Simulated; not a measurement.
# YNb6Sn6, PBE: a self-consistent calculation at fixed positions

Program: an electronic-structure code (development build), plane waves with its own PAW datasets. The cell is a slab in vacuum. It was generated, and needn't be a real material.

## Input

Lengths are in Å, energies in eV and positions fractional. Keys for the starting density, mixing and convergence are left out.

```yaml
crystal:
  lattice:
    - [9.74324, 0.0, 0.0]
    - [0.014747, 5.902814, 0.0]
    - [0.0, 0.0, 17.855609]
  atoms:
    - { symbol: "Y", position: [0.499644, 0.07735, 0.056748] }
    - { symbol: Nb, position: [0.259161, 0.827518, 0.186741] }
    - { symbol: Nb, position: [0.230619, 0.559989, 0.047407] }
    - { symbol: Nb, position: [0.237725, 0.33012, 0.183273] }
    - { symbol: Nb, position: [0.7527, 0.348744, 0.199026] }
    - { symbol: Nb, position: [0.754293, 0.607562, 0.046953] }
    - { symbol: Nb, position: [0.746649, 0.817106, 0.176367] }
    - { symbol: Sn, position: [0.169723, 0.08508, 0.052842] }
    - { symbol: Sn, position: [0.831014, 0.067881, 0.057481] }
    - { symbol: Sn, position: [0.01173, 0.078823, 0.234946] }
    - { symbol: Sn, position: [0.00407, 0.624562, 0.140191] }
    - { symbol: Sn, position: [0.505145, 0.071831, 0.22913] }
    - { symbol: Sn, position: [0.502836, 0.593359, 0.132914] }
kpoints:
  mp_grid: { grid: [2, 3, 1], shift: [0.0, 0.0, 0.0] }
magnetization:
  spin_polarized: false
scf:
  occupations: { method: fermi_dirac }
  lower_state_search: "off"
hamiltonian:
  pseudopotentials: { kind: paw }
  xc: pbe
basis:
  ecutwfc: 420
```

## Result

- Free energy: -67299.5547 eV per cell, -5176.8888 eV per atom (its zero depends on the PAW datasets)
- Energy extrapolated to zero smearing: -67299.3196 eV per cell
- Valence electrons: 173
- k-points at the start of the run: 4
- Spin: not polarised

Electrons near each atom are the smooth valence density's integral over a sphere (radii in Å: Y 1.40, Nb 1.40, Sn 1.40). The spheres may overlap, only waves up to 11 Å⁻¹ are summed, and the values aren't ionic charges.

| Atom | Electrons |
|---|---|
| Y 1 | 8.78 |
| Nb 2 | 11.27 |
| Nb 3 | 11.20 |
| Nb 4 | 11.29 |
| Nb 5 | 11.13 |
| Nb 6 | 11.24 |
| Nb 7 | 11.46 |
| Sn 8 | 12.30 |
| Sn 9 | 12.31 |
| Sn 10 | 12.26 |
| Sn 11 | 12.40 |
| Sn 12 | 12.32 |
| Sn 13 | 12.38 |

Long-wave Fourier components of the smooth valence density, as its integral over the cell times exp(-iG·r), in electrons:

| h k l | d, Å | Re | Im |
|---|---|---|---|
| 0 0 1 | 17.856 | 101 | -115 |
| 1 0 0 | 9.743 | 4.74 | -0.56 |
| 0 0 2 | 8.928 | -15.0 | -102 |
| 1 0 1 | 8.553 | 3.36 | -2.41 |
| 1 0 -1 | 8.553 | 3.73 | 1.35 |
| 1 0 2 | 6.582 | 1.99 | -1.80 |
| 1 0 -2 | 6.582 | 2.69 | 1.37 |
| 0 0 3 | 5.952 | -38.3 | -20.4 |
| 0 1 0 | 5.903 | 11.4 | 0.89 |
| 0 1 1 | 5.604 | -0.96 | -3.49 |
| 0 1 -1 | 5.604 | 0.47 | 15.3 |
| 1 0 3 | 5.079 | 2.95 | -1.36 |
| 1 0 -3 | 5.079 | 2.86 | 1.86 |
| 1 1 0 | 5.054 | -3.11 | -1.03 |

This state isn't known to be the ground state.
